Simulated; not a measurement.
# N4S4C4Eu, PBE: a self-consistent calculation at fixed positions

Program: an electronic-structure code (development build), plane waves with its own PAW datasets. The cell is a crystal's, with a point defect. It was generated, and needn't be a real material.

## Input

Lengths are in Å, energies in eV and positions fractional. Keys for the starting density, mixing and convergence are left out.

```yaml
crystal:
  lattice:
    - [5.073416, 3.380613, -0.013259]
    - [4.971375, -3.22939, -0.048313]
    - [0.281959, -0.039781, -8.328763]
  atoms:
    - { symbol: "N", position: [0.71074, 0.154114, 0.442922] }
    - { symbol: "N", position: [0.836088, 0.273849, 0.049606] }
    - { symbol: "N", position: [0.271347, 0.856168, 0.557436] }
    - { symbol: "N", position: [0.160933, 0.718429, 0.948735] }
    - { symbol: S, position: [0.225792, 0.361233, 0.323636] }
    - { symbol: S, position: [0.662603, 0.74874, 0.173426] }
    - { symbol: S, position: [0.769502, 0.639716, 0.677946] }
    - { symbol: S, position: [0.351926, 0.24161, 0.836201] }
    - { symbol: C, position: [0.515267, 0.249218, 0.405067] }
    - { symbol: C, position: [0.757595, 0.471158, 0.10197] }
    - { symbol: C, position: [0.478073, 0.764427, 0.601829] }
    - { symbol: C, position: [0.228151, 0.522766, 0.897987] }
    - { symbol: Eu, position: [0.892769, 0.092076, 0.746288] }
kpoints:
  mp_grid: { grid: [3, 4, 2], shift: [0.0, 0.5, 0.0] }
magnetization:
  spin_polarized: false
scf:
  occupations: { method: fermi_dirac }
  lower_state_search: "off"
hamiltonian:
  pseudopotentials: { kind: paw }
  xc: pbe
basis:
  ecutwfc: 420
```

## Result

- Free energy: -14906.0274 eV per cell, -1146.6175 eV per atom (its zero depends on the PAW datasets)
- Energy extrapolated to zero smearing: -14905.4851 eV per cell
- Valence electrons: 77
- k-points at the start of the run: 12
- Spin: not polarised

Electrons near each atom are the smooth valence density's integral over a sphere (radii in Å: N 1.02, S 1.32, C 1.06, Eu 1.40). The spheres may overlap, only waves up to 11 Å⁻¹ are summed, and the values aren't ionic charges.

| Atom | Electrons |
|---|---|
| N 1 | 5.33 |
| N 2 | 5.26 |
| N 3 | 5.14 |
| N 4 | 5.30 |
| S 5 | 5.25 |
| S 6 | 5.47 |
| S 7 | 5.43 |
| S 8 | 5.64 |
| C 9 | 4.77 |
| C 10 | 4.84 |
| C 11 | 4.49 |
| C 12 | 4.91 |
| Eu 13 | 14.47 |

Long-wave Fourier components of the smooth valence density, as its integral over the cell times exp(-iG·r), in electrons:

| h k l | d, Å | Re | Im |
|---|---|---|---|
| 0 0 1 | 8.326 | 0.22 | 15.2 |
| 1 0 0 | 5.598 | 3.91 | 8.57 |
| 0 1 0 | 5.442 | 3.34 | -7.71 |
| 1 1 0 | 5.017 | 11.6 | 1.67 |
| 1 0 1 | 4.675 | 7.90 | 9.78 |
| 0 1 1 | 4.621 | -9.49 | 10.9 |
| 1 0 -1 | 4.617 | 8.09 | -9.76 |
| 0 1 -1 | 4.492 | -8.18 | -10.6 |
| 1 1 1 | 4.375 | -0.73 | 12.2 |
| 1 1 -1 | 4.223 | 0.92 | -11.7 |
| 0 0 2 | 4.163 | -4.16 | -0.26 |
| 1 0 2 | 3.362 | 6.27 | -7.40 |
| 0 1 2 | 3.357 | 6.62 | 4.14 |
| 1 0 -2 | 3.320 | -18.4 | -6.24 |

This state isn't known to be the ground state.
